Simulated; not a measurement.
# Sr2IP, a composed functional: a self-consistent calculation at fixed positions

Program: an electronic-structure code (development build), plane waves with its own PAW datasets. The cell is a known structure type with other elements put in, at an estimated volume. It was generated, and needn't be a real material.

## Input

Lengths are in Å, energies in eV and positions fractional. Keys for the starting density, mixing and convergence are left out.

```yaml
crystal:
  lattice:
    - [4.403807, 0.0, 0.0]
    - [-2.201904, 3.81381, 0.0]
    - [-2.201904, 1.27127, 7.557659]
  atoms:
    - { symbol: Sr, position: [0.2297, 0.7703, 0.6891] }
    - { symbol: Sr, position: [0.7703, 0.2297, 0.3109] }
    - { symbol: I, position: [0.0, 0.0, 0.0] }
    - { symbol: P, position: [0.5, 0.5, 0.5] }
kpoints:
  mp_grid: { grid: [5, 5, 3], shift: [0.0, 0.0, 0.0] }
magnetization:
  spin_polarized: false
scf:
  occupations: { method: fermi_dirac }
  lower_state_search: "off"
hamiltonian:
  pseudopotentials: { kind: paw }
  xc: { exchange: b88, correlation: lyp }
basis:
  ecutwfc: 420
```

## Result

- Free energy: -15409.5422 eV per cell, -3852.3855 eV per atom (its zero depends on the PAW datasets)
- Energy extrapolated to zero smearing: -15409.5422 eV per cell
- Valence electrons: 42
- k-points at the start of the run: 24
- Spin: not polarised

Electrons near each atom are the smooth valence density's integral over a sphere (radii in Å: Sr 1.40, I 1.40, P 1.39). The spheres may overlap, only waves up to 11 Å⁻¹ are summed, and the values aren't ionic charges.

| Atom | Electrons |
|---|---|
| Sr 1 | 8.11 |
| Sr 2 | 8.11 |
| I 3 | 15.20 |
| P 4 | 4.65 |

Long-wave Fourier components of the smooth valence density, as its integral over the cell times exp(-iG·r), in electrons:

| h k l | d, Å | Re | Im |
|---|---|---|---|
| 0 0 1 | 7.558 | 4.56 | 0.00 |
| 0 0 2 | 3.779 | 6.53 | 0.00 |
| 1 0 0 | 3.761 | 10.6 | 0.00 |
| 0 1 0 | 3.761 | 10.6 | 0.00 |
| 1 -1 -1 | 3.761 | 10.6 | 0.00 |
| 0 1 1 | 3.615 | 3.55 | 0.00 |
| 1 0 -1 | 3.615 | 3.55 | 0.00 |
| 1 -1 0 | 3.615 | 3.55 | 0.00 |
| 1 0 1 | 3.164 | 21.4 | 0.00 |
| 1 -1 -2 | 3.164 | 21.4 | 0.00 |
| 0 1 -1 | 3.164 | 21.4 | 0.00 |
| 0 1 2 | 2.919 | 13.5 | 0.00 |
| 1 0 -2 | 2.919 | 13.5 | 0.00 |
| 1 -1 1 | 2.919 | 13.5 | 0.00 |

This state isn't known to be the ground state.
